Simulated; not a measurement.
# Pb4Sr, revPBE: a self-consistent calculation at fixed positions

Program: an electronic-structure code (development build), plane waves with its own PAW datasets. The cell is a known structure type with other elements put in, then strained and with its atoms displaced. It was generated, and needn't be a real material.

## Input

Lengths are in Å, energies in eV and positions fractional. Keys for the starting density, mixing and convergence are left out.

```yaml
crystal:
  lattice:
    - [-0.041731, 4.894862, 0.126126]
    - [4.815499, -0.041731, -0.041167]
    - [2.438527, 2.268343, -5.834677]
  atoms:
    - { symbol: Pb, position: [0.371919, 0.452454, 0.177683] }
    - { symbol: Pb, position: [0.592169, 0.685246, 0.749039] }
    - { symbol: Sr, position: [0.07287, 0.033446, 0.997187] }
    - { symbol: Pb, position: [0.754122, 0.241526, 0.516414] }
    - { symbol: Pb, position: [0.22033, 0.623618, 0.526137] }
kpoints:
  mp_grid: { grid: [4, 4, 3], shift: [0.5, 0.0, 0.0] }
magnetization:
  spin_polarized: false
scf:
  occupations: { method: fermi_dirac }
  lower_state_search: "off"
hamiltonian:
  pseudopotentials: { kind: paw }
  xc: revpbe
basis:
  ecutwfc: 420
```

## Result

- Free energy: -51213.7816 eV per cell, -10242.7563 eV per atom (its zero depends on the PAW datasets)
- Energy extrapolated to zero smearing: -51213.7426 eV per cell
- Valence electrons: 66
- k-points at the start of the run: 24
- Spin: not polarised

Electrons near each atom are the smooth valence density's integral over a sphere (radii in Å: Pb 1.40, Sr 1.40). The spheres may overlap, only waves up to 11 Å⁻¹ are summed, and the values aren't ionic charges.

| Atom | Electrons |
|---|---|
| Pb 1 | 12.39 |
| Pb 2 | 12.51 |
| Sr 3 | 8.09 |
| Pb 4 | 12.30 |
| Pb 5 | 12.30 |

Long-wave Fourier components of the smooth valence density, as its integral over the cell times exp(-iG·r), in electrons:

| h k l | d, Å | Re | Im |
|---|---|---|---|
| 0 0 1 | 5.870 | -10.2 | 4.38 |
| 1 0 0 | 4.600 | -7.72 | -4.72 |
| 0 1 1 | 4.481 | -3.42 | 4.06 |
| 1 0 1 | 4.432 | -10.9 | -8.16 |
| 0 1 0 | 4.429 | -14.1 | 1.91 |
| 1 -1 0 | 3.459 | 4.20 | 13.1 |
| 1 1 1 | 3.402 | 6.75 | -10.2 |
| 1 0 -1 | 3.137 | 9.25 | -3.54 |
| 0 1 2 | 3.062 | 5.85 | -1.33 |
| 1 -1 -1 | 3.046 | 22.8 | -3.10 |
| 0 1 -1 | 3.012 | 15.2 | -2.40 |
| 1 0 2 | 2.980 | 9.98 | 1.36 |
| 1 1 0 | 2.976 | 17.2 | 2.79 |
| 0 0 2 | 2.935 | 6.66 | -9.59 |

This state isn't known to be the ground state.
